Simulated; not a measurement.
# Pb2Sb2O4Cl2, PBE: a self-consistent calculation at fixed positions

Program: an electronic-structure code (development build), plane waves with its own PAW datasets. The cell is a slab in vacuum. It was generated, and needn't be a real material.

## Input

Lengths are in Å, energies in eV and positions fractional. Keys for the starting density, mixing and convergence are left out.

```yaml
crystal:
  lattice:
    - [7.981995, 0.0, 0.0]
    - [-1.869165, 8.444989, 0.0]
    - [0.0, 0.0, 19.6137247]
  atoms:
    - { symbol: Pb, position: [0.089356, 0.475448, 0.53119014] }
    - { symbol: Pb, position: [0.233276, 0.069416, 0.56662999] }
    - { symbol: Sb, position: [0.745949, 0.105112, 0.54496702] }
    - { symbol: Sb, position: [0.568694, 0.441021, 0.55797056] }
    - { symbol: O, position: [0.202064, 0.036112, 0.43337001] }
    - { symbol: O, position: [0.727357, 0.039083, 0.44386685] }
    - { symbol: O, position: [0.53771, 0.187033, 0.51460748] }
    - { symbol: O, position: [0.001959, 0.183729, 0.51119097] }
    - { symbol: Cl, position: [0.390104, 0.788618, 0.54752914] }
    - { symbol: Cl, position: [0.902751, 0.775704, 0.55557733] }
kpoints:
  mp_grid: { grid: [3, 2, 1], shift: [0.5, 0.5, 0.0] }
magnetization:
  spin_polarized: false
scf:
  occupations: { method: fermi_dirac, width: 0.013 }
  lower_state_search: "off"
hamiltonian:
  pseudopotentials: { kind: paw }
  xc: pbe
efield:
  axis: 3
  dipole_correction: true
  amplitude: 0.075
basis:
  ecutwfc: 420
```

## Result

- Free energy: -41199.5647 eV per cell, -4119.9565 eV per atom (its zero depends on the PAW datasets)
- Energy extrapolated to zero smearing: -41199.5491 eV per cell
- Valence electrons: 96
- k-points at the start of the run: 3
- Spin: not polarised

Electrons near each atom are the smooth valence density's integral over a sphere (radii in Å: Pb 1.40, Sb 1.40, O 0.95, Cl 1.28). The spheres may overlap, only waves up to 11 Å⁻¹ are summed, and the values aren't ionic charges.

| Atom | Electrons |
|---|---|
| Pb 1 | 11.69 |
| Pb 2 | 11.73 |
| Sb 3 | 13.14 |
| Sb 4 | 12.74 |
| O 5 | 5.16 |
| O 6 | 5.34 |
| O 7 | 5.51 |
| O 8 | 5.48 |
| Cl 9 | 6.11 |
| Cl 10 | 6.09 |

Long-wave Fourier components of the smooth valence density, as its integral over the cell times exp(-iG·r), in electrons:

| h k l | d, Å | Re | Im |
|---|---|---|---|
| 0 0 1 | 19.614 | -89.9 | 18.2 |
| 0 0 2 | 9.807 | 73.3 | -32.8 |
| 0 1 0 | 8.445 | 16.1 | -21.1 |
| 1 0 0 | 7.793 | 0.46 | 1.44 |
| 0 1 1 | 7.757 | -12.3 | 17.7 |
| 0 1 -1 | 7.757 | -16.8 | 22.8 |
| 1 0 1 | 7.243 | -0.74 | -3.84 |
| 1 0 -1 | 7.243 | -0.77 | 0.26 |
| 0 0 3 | 6.538 | -50.3 | 41.4 |
| 1 -1 0 | 6.466 | -2.78 | -1.51 |
| 0 1 2 | 6.399 | 6.33 | -13.0 |
| 0 1 -2 | 6.399 | 14.7 | -22.6 |
| 1 -1 1 | 6.141 | 6.88 | 1.39 |
| 1 -1 -1 | 6.141 | 0.10 | -0.72 |

This state isn't known to be the ground state.
